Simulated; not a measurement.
# B6Th, a composed functional: a self-consistent calculation at fixed positions

Program: an electronic-structure code (development build), plane waves with its own PAW datasets. The cell is a known structure type with other elements put in, at an estimated volume, with no exact symmetry. It was generated, and needn't be a real material.

## Input

Lengths are in Å, energies in eV and positions fractional. Keys for the starting density, mixing and convergence are left out.

```yaml
crystal:
  lattice:
    - [4.09150169, -0.01938088, 0.00154467]
    - [-0.01938088, 4.09190536, 0.01481989]
    - [0.00154467, 0.01481989, 4.08021436]
  atoms:
    - { symbol: B, position: [0.220106, 0.498824, 0.473452] }
    - { symbol: B, position: [0.48756, 0.218728, 0.46168] }
    - { symbol: B, position: [0.804917, 0.48966, 0.467799] }
    - { symbol: B, position: [0.488579, 0.849988, 0.524703] }
    - { symbol: B, position: [0.503349, 0.520722, 0.200511] }
    - { symbol: B, position: [0.519481, 0.516593, 0.829472] }
    - { symbol: Th, position: [0.020133, 0.002514, 0.002062] }
kpoints:
  mp_grid: { grid: [5, 5, 5], shift: [0.0, 0.5, 0.0] }
magnetization:
  spin_polarized: false
scf:
  occupations: { method: fermi_dirac }
  lower_state_search: "off"
hamiltonian:
  pseudopotentials: { kind: paw }
  xc: { exchange: r2scan, correlation: pbe }
basis:
  ecutwfc: 500
```

## Result

- Free energy: -14184.6531 eV per cell, -2026.3790 eV per atom (its zero depends on the PAW datasets)
- Energy extrapolated to zero smearing: -14184.6271 eV per cell
- Valence electrons: 30
- k-points at the start of the run: 63
- Spin: not polarised

Electrons near each atom are the smooth valence density's integral over a sphere (radii in Å: B 1.15, Th 1.40). The spheres may overlap, only waves up to 11 Å⁻¹ are summed, and the values aren't ionic charges.

| Atom | Electrons |
|---|---|
| B 1 | 3.79 |
| B 2 | 4.02 |
| B 3 | 3.55 |
| B 4 | 3.50 |
| B 5 | 4.09 |
| B 6 | 3.47 |
| Th 7 | 8.54 |

Long-wave Fourier components of the smooth valence density, as its integral over the cell times exp(-iG·r), in electrons:

| h k l | d, Å | Re | Im |
|---|---|---|---|
| 0 1 0 | 4.092 | -0.26 | -0.13 |
| 1 0 0 | 4.091 | -0.84 | -0.92 |
| 0 0 1 | 4.080 | -0.11 | -1.19 |
| 1 -1 0 | 2.907 | 4.36 | -0.54 |
| 0 1 1 | 2.900 | 3.53 | 1.14 |
| 1 0 1 | 2.890 | 4.19 | 0.03 |
| 1 0 -1 | 2.888 | 4.40 | -0.15 |
| 1 1 0 | 2.880 | 4.29 | -0.77 |
| 0 1 -1 | 2.879 | 4.42 | -0.22 |
| 1 -1 -1 | 2.373 | 4.40 | 0.09 |
| 1 -1 1 | 2.362 | 3.82 | -0.15 |
| 1 1 1 | 2.359 | 4.37 | -0.74 |
| 1 1 -1 | 2.346 | 3.54 | -0.52 |
| 0 2 0 | 2.046 | 2.84 | 0.12 |

This state isn't known to be the ground state.
